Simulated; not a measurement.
# Ag2YIn, PBE: a self-consistent calculation at fixed positions

Program: an electronic-structure code (development build), plane waves with its own PAW datasets. The cell is strained, with displaced atoms. It was generated, and needn't be a real material.

## Input

Lengths are in Å, energies in eV and positions fractional. Keys for the starting density, mixing and convergence are left out.

```yaml
crystal:
  lattice:
    - [-0.071477, 3.424985, 3.369725]
    - [3.432357, -0.112916, 3.411165]
    - [3.342753, 3.37682, -0.023313]
  atoms:
    - { symbol: Ag, position: [0.260695, 0.224186, 0.272864] }
    - { symbol: Ag, position: [0.733178, 0.757723, 0.777583] }
    - { symbol: "Y", position: [0.499329, 0.494873, 0.476059] }
    - { symbol: In, position: [0.976724, 0.985491, 0.022029] }
kpoints:
  mp_grid: { grid: [5, 5, 5], shift: [0.0, 0.0, 0.0] }
magnetization:
  spin_polarized: false
scf:
  occupations: { method: fermi_dirac }
  lower_state_search: "off"
hamiltonian:
  pseudopotentials: { kind: paw }
  xc: pbe
basis:
  ecutwfc: 420
```

## Result

- Free energy: -24628.8146 eV per cell, -6157.2037 eV per atom (its zero depends on the PAW datasets)
- Energy extrapolated to zero smearing: -24628.7910 eV per cell
- Valence electrons: 62
- k-points at the start of the run: 63
- Spin: not polarised

Electrons near each atom are the smooth valence density's integral over a sphere (radii in Å: Ag 1.40, Y 1.40, In 1.40). The spheres may overlap, only waves up to 11 Å⁻¹ are summed, and the values aren't ionic charges.

| Atom | Electrons |
|---|---|
| Ag 1 | 18.19 |
| Ag 2 | 18.20 |
| Y 3 | 8.98 |
| In 4 | 11.55 |

Long-wave Fourier components of the smooth valence density, as the integral over the cell of the density times exp(-iG·r), in electrons:

| h k l | d, Å | Re | Im |
|---|---|---|---|
| 0 1 0 | 4.050 | 5.53 | 0.81 |
| 1 0 0 | 3.986 | -0.25 | 1.28 |
| 0 0 1 | 3.913 | 2.86 | -2.38 |
| 1 1 1 | 3.878 | 1.52 | -0.28 |
| 1 0 1 | 3.454 | -12.9 | 4.87 |
| 0 1 1 | 3.421 | -12.9 | 3.50 |
| 1 1 0 | 3.402 | -13.2 | 0.10 |
| 1 -1 0 | 2.489 | 31.4 | -0.56 |
| 0 1 -1 | 2.447 | 30.5 | 5.44 |
| 1 2 1 | 2.418 | 30.4 | 1.44 |
| 1 0 -1 | 2.406 | 29.9 | 4.78 |
| 2 1 1 | 2.401 | 30.3 | 0.87 |
| 1 1 2 | 2.376 | 29.3 | -3.88 |
| 1 -1 1 | 2.117 | -1.17 | -0.20 |

This state isn't known to be the ground state.
